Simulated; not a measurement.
# SnMnF6, r2SCAN +U: a self-consistent calculation at fixed positions

Program: an electronic-structure code (development build), plane waves with its own PAW datasets. The cell is strained, with displaced atoms. It was generated, and needn't be a real material.

## Input

Lengths are in Å, energies in eV and positions fractional. Keys for the starting density, mixing and convergence are left out.

```yaml
crystal:
  lattice:
    - [2.637135, 4.737605, -0.10603]
    - [-2.776376, 4.817996, 0.038152]
    - [-0.079166, -3.219334, 4.719629]
  atoms:
    - { symbol: Sn, position: [0.968111, 0.011971, 0.996713] }
    - { symbol: Mn, position: [0.540332, 0.508275, 0.518082] }
    - { symbol: F, position: [0.456481, 0.777278, 0.259784] }
    - { symbol: F, position: [0.044295, 0.388424, 0.248824] }
    - { symbol: F, position: [0.777825, 0.036112, 0.233025] }
    - { symbol: F, position: [0.604943, 0.192309, 0.765555] }
    - { symbol: F, position: [0.011573, 0.548929, 0.729501] }
    - { symbol: F, position: [0.168345, 0.989237, 0.709574] }
kpoints:
  mp_grid: { grid: [4, 4, 4], shift: [0.5, 0.0, 0.5] }
magnetization:
  spin_polarized: true
scf:
  occupations: { method: fermi_dirac }
hamiltonian:
  pseudopotentials: { kind: paw }
  xc: r2scan
  hubbard:
    projectors: all-electron-ortho-atomic
    sites: [{ species: Mn, l: d, u_eff: 2.27 }]
basis:
  ecutwfc: 500
```

## Result

- Free energy: -14802.3911 eV per cell, -1850.2989 eV per atom (its zero depends on the PAW datasets)
- Energy extrapolated to zero smearing: -14802.3911 eV per cell
- Valence electrons: 71
- k-points at the start of the run: 32
- Spin: collinear
- Total spin moment of the cell: about 5.0 μB

Electrons near each atom are the smooth valence density's integral over a sphere (radii in Å: Sn 1.40, Mn 1.40, F 0.96). The spheres may overlap, only waves up to 11 Å⁻¹ are summed, and the values aren't ionic charges. The spin moments are the program's own, from other spheres that don't overlap.

| Atom | Electrons | Spin moment, μB |
|---|---|---|
| Sn 1 | 12.57 | 0.00 |
| Mn 2 | 13.32 | 4.46 |
| F 3 | 6.65 | 0.01 |
| F 4 | 6.71 | 0.00 |
| F 5 | 6.71 | 0.01 |
| F 6 | 6.82 | 0.00 |
| F 7 | 6.66 | 0.01 |
| F 8 | 6.65 | 0.00 |

Eigenvalues of the Hubbard occupation matrices (spin up; spin down):

- Mn 2 3d: 0.99 0.99 1.00 1.00 1.00; 0.01 0.01 0.01 0.04 0.04

Long-wave Fourier components of the smooth valence density, as its integral over the cell times exp(-iG·r), in electrons:

| h k l | d, Å | Re | Im |
|---|---|---|---|
| 0 0 1 | 4.692 | -3.22 | 1.34 |
| 0 1 0 | 4.570 | 3.18 | -2.97 |
| 1 1 -1 | 4.544 | 4.94 | 3.95 |
| 1 0 0 | 4.342 | 3.84 | 5.60 |
| 1 0 -1 | 3.976 | 14.7 | -0.58 |
| 1 1 0 | 3.924 | 17.2 | -2.32 |
| 0 1 -1 | 3.876 | 16.6 | -1.73 |
| 0 1 1 | 2.886 | 21.2 | -3.39 |
| 1 1 -2 | 2.854 | 21.6 | -0.31 |
| 1 2 -1 | 2.780 | 0.58 | -1.90 |
| 1 0 1 | 2.735 | 18.9 | 2.89 |
| 2 1 -1 | 2.708 | 4.07 | -1.60 |
| 1 -1 0 | 2.703 | 3.90 | 5.60 |
| 1 0 -2 | 2.467 | -4.79 | 4.34 |

This state isn't known to be the ground state.
